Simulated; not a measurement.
# Pt2Ba2, r2SCAN: a self-consistent calculation at fixed positions

Program: an electronic-structure code (development build), plane waves with its own PAW datasets. The cell matches entry 4113101 of the Crystallography Open Database, at 0.975 times its volume per atom.

## Input

Lengths are in Å, energies in eV and positions fractional. Keys for the starting density, mixing and convergence are left out.

```yaml
crystal:
  lattice:
    - [2.506816, 4.341933, 0.0]
    - [-2.506816, 4.341933, 0.0]
    - [0.0, 0.0, 5.37352]
  atoms:
    - { symbol: Pt, position: [0.0, 0.0, 0.0] }
    - { symbol: Pt, position: [0.0, 0.0, 0.5] }
    - { symbol: Ba, position: [0.3333, 0.3334, 0.25] }
    - { symbol: Ba, position: [0.6666, 0.6667, 0.75] }
kpoints:
  mp_grid: { grid: [4, 4, 4], shift: [0.0, 0.0, 0.5] }
magnetization:
  spin_polarized: false
scf:
  occupations: { method: gaussian, width: 0.1047 }
  lower_state_search: "off"
hamiltonian:
  pseudopotentials: { kind: paw }
  xc: r2scan
basis:
  ecutwfc: 500
```

## Result

- Free energy: -37006.0277 eV per cell, -9251.5069 eV per atom (its zero depends on the PAW datasets)
- Energy extrapolated to zero smearing: -37006.0167 eV per cell
- Valence electrons: 56
- k-points at the start of the run: 14
- Spin: not polarised

Electrons near each atom are the smooth valence density's integral over a sphere (radii in Å: Pt 1.40, Ba 1.40). The spheres may overlap, only waves up to 11 Å⁻¹ are summed, and the values aren't ionic charges.

| Atom | Electrons |
|---|---|
| Pt 1 | 17.07 |
| Pt 2 | 17.07 |
| Ba 3 | 7.43 |
| Ba 4 | 7.43 |

Long-wave Fourier components of the smooth valence density, as its integral over the cell times exp(-iG·r), in electrons:

| h k l | d, Å | Re | Im |
|---|---|---|---|
| 1 1 0 | 4.342 | 22.7 | 0.00 |
| 0 1 0 | 4.342 | 22.6 | 0.00 |
| 1 0 0 | 4.342 | 22.6 | 0.00 |
| 1 1 1 | 3.377 | 7.23 | 0.00 |
| 1 1 -1 | 3.377 | -7.23 | 0.00 |
| 0 1 1 | 3.377 | -7.23 | 0.00 |
| 0 1 -1 | 3.377 | 7.23 | 0.00 |
| 1 0 1 | 3.377 | -7.23 | 0.00 |
| 1 0 -1 | 3.377 | 7.23 | 0.00 |
| 0 0 2 | 2.687 | 14.0 | 0.00 |
| 1 2 0 | 2.507 | 22.3 | 0.00 |
| 2 1 0 | 2.507 | 22.3 | 0.00 |
| 1 -1 0 | 2.507 | 22.3 | 0.00 |
| 1 1 2 | 2.285 | 17.6 | 0.00 |

This state isn't known to be the ground state.
